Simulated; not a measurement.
# Ca2I2F2, PBE: a self-consistent calculation at fixed positions

Program: an electronic-structure code (development build), plane waves with its own PAW datasets. The cell is a known structure type with other elements put in, then strained and with its atoms displaced. It was generated, and needn't be a real material.

## Input

Lengths are in Å, energies in eV and positions fractional. Keys for the starting density, mixing and convergence are left out.

```yaml
crystal:
  lattice:
    - [4.054245, -0.058334, 0.011353]
    - [-0.058334, 4.104807, 0.003026]
    - [0.027038, 0.007206, 9.850783]
  atoms:
    - { symbol: Ca, position: [0.754261, 0.745312, 0.399601] }
    - { symbol: Ca, position: [0.222229, 0.207019, 0.6158] }
    - { symbol: I, position: [0.219165, 0.281153, 0.180728] }
    - { symbol: I, position: [0.733387, 0.805188, 0.815735] }
    - { symbol: F, position: [0.733061, 0.220693, 0.478388] }
    - { symbol: F, position: [0.175164, 0.746216, 0.507479] }
kpoints:
  mp_grid: { grid: [5, 5, 2], shift: [0.0, 0.0, 0.0] }
magnetization:
  spin_polarized: false
scf:
  occupations: { method: cold, width: 0.0282 }
  lower_state_search: "off"
hamiltonian:
  pseudopotentials: { kind: paw }
  xc: pbe
basis:
  ecutwfc: 420
```

## Result

- Free energy: -20286.2136 eV per cell, -3381.0356 eV per atom (its zero depends on the PAW datasets)
- Energy extrapolated to zero smearing: -20286.2136 eV per cell
- Valence electrons: 68
- k-points at the start of the run: 26
- Spin: not polarised

Electrons near each atom are the smooth valence density's integral over a sphere (radii in Å: Ca 1.40, I 1.40, F 0.96). The spheres may overlap, only waves up to 11 Å⁻¹ are summed, and the values aren't ionic charges.

| Atom | Electrons |
|---|---|
| Ca 1 | 8.67 |
| Ca 2 | 8.42 |
| I 3 | 15.10 |
| I 4 | 15.10 |
| F 5 | 6.75 |
| F 6 | 6.77 |

Long-wave Fourier components of the smooth valence density, as its integral over the cell times exp(-iG·r), in electrons:

| h k l | d, Å | Re | Im |
|---|---|---|---|
| 0 0 1 | 9.851 | -14.6 | 0.14 |
| 0 0 2 | 4.925 | -2.57 | 0.38 |
| 0 1 0 | 4.104 | 4.51 | -0.17 |
| 1 0 0 | 4.053 | 4.68 | 0.93 |
| 0 1 1 | 3.790 | -15.7 | 5.88 |
| 0 1 -1 | 3.786 | 12.7 | -8.27 |
| 1 0 1 | 3.756 | -15.1 | -3.66 |
| 1 0 -1 | 3.741 | 9.76 | 1.10 |
| 0 0 3 | 3.284 | -26.4 | -3.02 |
| 0 1 2 | 3.155 | -24.4 | 4.07 |
| 0 1 -2 | 3.150 | 24.1 | -1.39 |
| 1 0 2 | 3.138 | -27.1 | -2.53 |
| 1 0 -2 | 3.121 | 30.1 | 4.65 |
| 1 -1 0 | 2.926 | 18.6 | 5.27 |

This state isn't known to be the ground state.
